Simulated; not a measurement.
# Zr4Pd2, PBE: a self-consistent calculation at fixed positions

Program: an electronic-structure code (development build), plane waves with its own PAW datasets. The cell is strained, with displaced atoms. It was generated, and needn't be a real material.

## Input

Lengths are in Å, energies in eV and positions fractional. Keys for the starting density, mixing and convergence are left out.

```yaml
crystal:
  lattice:
    - [-1.643844, 1.66669, 5.406236]
    - [3.276094, 0.010818, -0.006808]
    - [0.021637, 6.607761, 0.024495]
  atoms:
    - { symbol: Zr, position: [0.676943, 0.383803, 0.329211] }
    - { symbol: Zr, position: [0.679359, 0.303274, 0.833823] }
    - { symbol: Zr, position: [0.310566, 0.631851, 0.160466] }
    - { symbol: Zr, position: [0.303081, 0.638147, 0.670508] }
    - { symbol: Pd, position: [0.997996, 0.015344, 0.020009] }
    - { symbol: Pd, position: [0.010022, 0.010047, 0.498685] }
kpoints:
  mp_grid: { grid: [4, 6, 3], shift: [0.0, 0.0, 0.5] }
magnetization:
  spin_polarized: false
scf:
  occupations: { method: gaussian, width: 0.0105 }
  lower_state_search: "off"
hamiltonian:
  pseudopotentials: { kind: paw }
  xc: pbe
basis:
  ecutwfc: 420
```

## Result

- Free energy: -30683.6561 eV per cell, -5113.9427 eV per atom (its zero depends on the PAW datasets)
- Energy extrapolated to zero smearing: -30683.6559 eV per cell
- Valence electrons: 84
- k-points at the start of the run: 38
- Spin: not polarised

Electrons near each atom are the smooth valence density's integral over a sphere (radii in Å: Zr 1.40, Pd 1.40). The spheres may overlap, only waves up to 11 Å⁻¹ are summed, and the values aren't ionic charges.

| Atom | Electrons |
|---|---|
| Zr 1 | 10.10 |
| Zr 2 | 10.07 |
| Zr 3 | 10.16 |
| Zr 4 | 10.09 |
| Pd 5 | 17.45 |
| Pd 6 | 17.40 |

Long-wave Fourier components of the smooth valence density, as the integral over the cell of the density times exp(-iG·r), in electrons:

| h k l | d, Å | Re | Im |
|---|---|---|---|
| 0 0 1 | 6.305 | 0.67 | -1.99 |
| 1 0 0 | 5.397 | 16.3 | -1.50 |
| 1 0 1 | 4.885 | -0.04 | -0.63 |
| 1 0 -1 | 3.602 | -0.80 | 2.33 |
| 1 0 2 | 3.166 | 9.03 | -4.44 |
| 0 0 2 | 3.152 | 11.3 | -3.06 |
| 1 -1 0 | 3.139 | 12.2 | 1.93 |
| 0 1 0 | 3.131 | 9.18 | -2.62 |
| 0 1 1 | 2.916 | 1.57 | -0.46 |
| 1 -1 1 | 2.904 | -2.53 | -1.88 |
| 2 0 1 | 2.802 | -0.11 | 0.05 |
| 1 -1 -1 | 2.724 | -0.22 | 5.88 |
| 0 1 -1 | 2.705 | -0.20 | -1.54 |
| 2 0 0 | 2.698 | 7.08 | -2.43 |

This state isn't known to be the ground state.
